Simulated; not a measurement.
# Al2C2Mg, a composed functional: a self-consistent calculation at fixed positions

Program: an electronic-structure code (development build), plane waves with its own PAW datasets. The cell matches entry 4030910 of the Crystallography Open Database, at 1.038 times its volume per atom.

## Input

Lengths are in Å, energies in eV and positions fractional. Keys for the starting density, mixing and convergence are left out.

```yaml
crystal:
  lattice:
    - [3.419425, 0.0, 0.0]
    - [-1.709712, 2.961311, 0.0]
    - [0.0, 0.0, 5.890078]
  atoms:
    - { symbol: Al, position: [0.33333, 0.66667, 0.3773] }
    - { symbol: Al, position: [0.66667, 0.33333, 0.6227] }
    - { symbol: C, position: [0.33333, 0.66667, 0.7346] }
    - { symbol: C, position: [0.66667, 0.33333, 0.2654] }
    - { symbol: Mg, position: [0.0, 0.0, 0.0] }
kpoints:
  mp_grid: { grid: [6, 6, 3], shift: [0.0, 0.0, 0.0] }
magnetization:
  spin_polarized: false
scf:
  occupations: { method: fermi_dirac }
  lower_state_search: "off"
hamiltonian:
  pseudopotentials: { kind: paw }
  xc: { exchange: { pbe: 0.78, rpbe: 0.22 }, correlation: pbesol }
basis:
  ecutwfc: 420
```

## Result

- Free energy: -3510.6994 eV per cell, -702.1399 eV per atom (its zero depends on the PAW datasets)
- Energy extrapolated to zero smearing: -3510.6993 eV per cell
- Valence electrons: 24
- k-points at the start of the run: 17
- Spin: not polarised

Electrons near each atom are the smooth valence density's integral over a sphere (radii in Å: Al 1.40, C 1.06, Mg 1.40). The spheres may overlap, only waves up to 11 Å⁻¹ are summed, and the values aren't ionic charges.

| Atom | Electrons |
|---|---|
| Al 1 | 2.95 |
| Al 2 | 2.95 |
| C 3 | 3.88 |
| C 4 | 3.88 |
| Mg 5 | 8.95 |

Long-wave Fourier components of the smooth valence density, as its integral over the cell times exp(-iG·r), in electrons:

| h k l | d, Å | Re | Im |
|---|---|---|---|
| 0 0 1 | 5.890 | 5.34 | 0.00 |
| 0 1 0 | 2.961 | 4.04 | 0.00 |
| 1 0 0 | 2.961 | 4.04 | 0.00 |
| 1 -1 0 | 2.961 | 4.04 | 0.00 |
| 0 0 2 | 2.945 | 2.21 | 0.00 |
| 0 1 1 | 2.646 | 3.74 | 0.00 |
| 0 1 -1 | 2.646 | 10.5 | 0.00 |
| 1 0 1 | 2.646 | 10.5 | 0.00 |
| 1 0 -1 | 2.646 | 3.74 | 0.00 |
| 1 -1 1 | 2.646 | 3.74 | 0.00 |
| 1 -1 -1 | 2.646 | 10.5 | 0.00 |
| 0 1 2 | 2.088 | 7.74 | 0.00 |
| 0 1 -2 | 2.088 | 6.57 | 0.00 |
| 1 0 2 | 2.088 | 6.57 | 0.00 |

This state isn't known to be the ground state.
